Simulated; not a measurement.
# I3CsGe, a composed functional: a self-consistent calculation at fixed positions

Program: an electronic-structure code (development build), plane waves with its own PAW datasets. The cell is strained, with displaced atoms. It was generated, and needn't be a real material.

## Input

Lengths are in Å, energies in eV and positions fractional. Keys for the starting density, mixing and convergence are left out.

```yaml
crystal:
  lattice:
    - [4.258746, 2.431202, 3.60589]
    - [-4.216556, 2.433899, 3.554195]
    - [0.02343, -4.879176, 3.589639]
  atoms:
    - { symbol: I, position: [0.488097, 0.001596, 0.52066] }
    - { symbol: I, position: [0.500165, 0.480339, 0.992957] }
    - { symbol: I, position: [0.981589, 0.520781, 0.521805] }
    - { symbol: Cs, position: [0.007549, 0.998455, 0.015666] }
    - { symbol: Ge, position: [0.553733, 0.537736, 0.504164] }
kpoints:
  mp_grid: { grid: [3, 3, 3], shift: [0.0, 0.5, 0.0] }
magnetization:
  spin_polarized: false
scf:
  occupations: { method: cold, width: 0.0407 }
  lower_state_search: "off"
hamiltonian:
  pseudopotentials: { kind: paw }
  xc: { exchange: slater, correlation: pbe }
basis:
  ecutwfc: 420
```

## Result

- Free energy: -31510.3159 eV per cell, -6302.0632 eV per atom (its zero depends on the PAW datasets)
- Energy extrapolated to zero smearing: -31510.3159 eV per cell
- Valence electrons: 74
- k-points at the start of the run: 14
- Spin: not polarised

Electrons near each atom are the smooth valence density's integral over a sphere (radii in Å: I 1.40, Cs 1.40, Ge 1.40). The spheres may overlap, only waves up to 11 Å⁻¹ are summed, and the values aren't ionic charges.

| Atom | Electrons |
|---|---|
| I 1 | 15.03 |
| I 2 | 15.01 |
| I 3 | 15.06 |
| Cs 4 | 6.63 |
| Ge 5 | 12.54 |

Long-wave Fourier components of the smooth valence density, as its integral over the cell times exp(-iG·r), in electrons:

| h k l | d, Å | Re | Im |
|---|---|---|---|
| 1 0 0 | 6.082 | -20.0 | 4.40 |
| 0 0 1 | 6.053 | -20.3 | 4.25 |
| 0 1 0 | 6.025 | -19.9 | 2.93 |
| 1 0 1 | 4.360 | 2.54 | -5.75 |
| 1 1 0 | 4.325 | 1.47 | -5.38 |
| 0 1 1 | 4.315 | 2.72 | -7.13 |
| 1 -1 0 | 4.237 | 3.52 | -7.20 |
| 0 1 -1 | 4.226 | 3.10 | -4.28 |
| 1 0 -1 | 4.224 | 2.89 | -3.19 |
| 1 1 1 | 3.583 | 29.8 | 4.78 |
| 1 -1 1 | 3.483 | 27.5 | 0.53 |
| 1 -1 -1 | 3.459 | 26.2 | 5.64 |
| 1 1 -1 | 3.458 | 28.5 | 10.0 |
| 2 0 0 | 3.041 | 40.7 | -2.40 |

This state isn't known to be the ground state.
